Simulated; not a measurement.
# TeIBi, BLYP: a self-consistent calculation at fixed positions

Program: an electronic-structure code (development build), plane waves with its own PAW datasets. The cell matches entry 1523008 of the Crystallography Open Database, at 1.000 times its volume per atom.

## Input

Lengths are in Å, energies in eV and positions fractional. Keys for the starting density, mixing and convergence are left out.

```yaml
crystal:
  lattice:
    - [4.346551, 0.0, 0.0]
    - [-2.173275, 3.764227, 0.0]
    - [0.0, 0.0, 6.835867]
  atoms:
    - { symbol: Te, position: [0.6667, 0.3333, 0.4227] }
    - { symbol: I, position: [0.3333, 0.6667, 0.7214] }
    - { symbol: Bi, position: [0.0, 0.0, 0.0] }
kpoints:
  mp_grid: { grid: [5, 5, 3], shift: [0.0, 0.0, 0.5] }
magnetization:
  spin_polarized: false
scf:
  occupations: { method: fermi_dirac, width: 0.0315 }
  lower_state_search: "off"
hamiltonian:
  pseudopotentials: { kind: paw }
  xc: blyp
basis:
  ecutwfc: 420
```

## Result

- Free energy: -26951.8634 eV per cell, -8983.9545 eV per atom (its zero depends on the PAW datasets)
- Energy extrapolated to zero smearing: -26951.8597 eV per cell
- Valence electrons: 48
- k-points at the start of the run: 24
- Spin: not polarised

Electrons near each atom are the smooth valence density's integral over a sphere (radii in Å: Te 1.40, I 1.40, Bi 1.40). The spheres may overlap, only waves up to 11 Å⁻¹ are summed, and the values aren't ionic charges.

| Atom | Electrons |
|---|---|
| Te 1 | 14.00 |
| I 2 | 15.02 |
| Bi 3 | 12.66 |

Long-wave Fourier components of the smooth valence density, as its integral over the cell times exp(-iG·r), in electrons:

| h k l | d, Å | Re | Im |
|---|---|---|---|
| 0 0 1 | 6.836 | -2.41 | 8.10 |
| 1 0 0 | 3.764 | -1.87 | -0.67 |
| 0 1 0 | 3.764 | -1.87 | 0.67 |
| 1 -1 0 | 3.764 | -1.88 | 0.67 |
| 0 0 2 | 3.418 | 4.33 | 4.81 |
| 1 0 1 | 3.297 | 27.4 | -9.08 |
| 1 0 -1 | 3.297 | 0.68 | -3.13 |
| 0 1 1 | 3.297 | 0.68 | 3.13 |
| 0 1 -1 | 3.297 | 27.4 | 9.08 |
| 1 -1 1 | 3.297 | 0.69 | 3.12 |
| 1 -1 -1 | 3.297 | 27.4 | 9.08 |
| 1 0 2 | 2.530 | -0.04 | 9.12 |
| 1 0 -2 | 2.530 | 16.4 | 12.6 |
| 0 1 2 | 2.530 | 16.4 | -12.6 |

This state isn't known to be the ground state.
